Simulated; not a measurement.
# La2Lu2S6, PBE: a self-consistent calculation at fixed positions

Program: an electronic-structure code (development build), plane waves with its own PAW datasets. The cell is a known structure type with other elements put in, at an estimated volume. It was generated, and needn't be a real material.

## Input

Lengths are in Å, energies in eV and positions fractional. Keys for the starting density, mixing and convergence are left out.

```yaml
crystal:
  lattice:
    - [3.861052, 0.0, 0.0]
    - [1.930526, -6.283416, 0.0]
    - [0.0, 0.0, -9.528717]
  atoms:
    - { symbol: La, position: [0.74841, 0.50318, 0.75] }
    - { symbol: La, position: [0.25159, 0.49682, 0.25] }
    - { symbol: Lu, position: [0.0, 0.0, 0.0] }
    - { symbol: Lu, position: [0.0, 0.0, 0.5] }
    - { symbol: S, position: [0.35586, 0.28828, 0.93729] }
    - { symbol: S, position: [0.64414, 0.71172, 0.43729] }
    - { symbol: S, position: [0.64414, 0.71172, 0.06271] }
    - { symbol: S, position: [0.35586, 0.28828, 0.56271] }
    - { symbol: S, position: [0.08739, 0.82522, 0.75] }
    - { symbol: S, position: [0.91261, 0.17478, 0.25] }
kpoints:
  mp_grid: { grid: [5, 3, 2], shift: [0.0, 0.0, 0.5] }
magnetization:
  spin_polarized: false
scf:
  occupations: { method: fermi_dirac }
  lower_state_search: "off"
hamiltonian:
  pseudopotentials: { kind: paw }
  xc: pbe
basis:
  ecutwfc: 420
```

## Result

- Free energy: -47398.6228 eV per cell, -4739.8623 eV per atom (its zero depends on the PAW datasets)
- Energy extrapolated to zero smearing: -47398.6224 eV per cell
- Valence electrons: 108
- k-points at the start of the run: 8
- Spin: not polarised

Electrons near each atom are the smooth valence density's integral over a sphere (radii in Å: La 1.40, Lu 1.40, S 1.32). The spheres may overlap, only waves up to 11 Å⁻¹ are summed, and the values aren't ionic charges.

| Atom | Electrons |
|---|---|
| La 1 | 8.19 |
| La 2 | 8.19 |
| Lu 3 | 22.88 |
| Lu 4 | 22.88 |
| S 5 | 5.40 |
| S 6 | 5.40 |
| S 7 | 5.40 |
| S 8 | 5.40 |
| S 9 | 5.50 |
| S 10 | 5.50 |

Long-wave Fourier components of the smooth valence density, as its integral over the cell times exp(-iG·r), in electrons:

| h k l | d, Å | Re | Im |
|---|---|---|---|
| 0 1 0 | 6.283 | 27.9 | 0.00 |
| 0 1 1 | 5.246 | -1.71 | 0.00 |
| 0 1 -1 | 5.246 | 1.71 | 0.00 |
| 0 0 2 | 4.764 | 31.5 | 0.00 |
| 0 1 2 | 3.796 | 43.8 | 0.00 |
| 0 1 -2 | 3.796 | 43.8 | 0.00 |
| 1 0 0 | 3.691 | 35.1 | 0.00 |
| 1 1 0 | 3.691 | 35.1 | 0.00 |
| 1 0 1 | 3.442 | -2.33 | 0.00 |
| 1 0 -1 | 3.442 | 2.33 | 0.00 |
| 1 1 1 | 3.442 | 2.33 | 0.00 |
| 1 1 -1 | 3.442 | -2.33 | 0.00 |
| 0 2 0 | 3.142 | 30.1 | 0.00 |
| 0 2 1 | 2.984 | -5.87 | 0.00 |

This state isn't known to be the ground state.
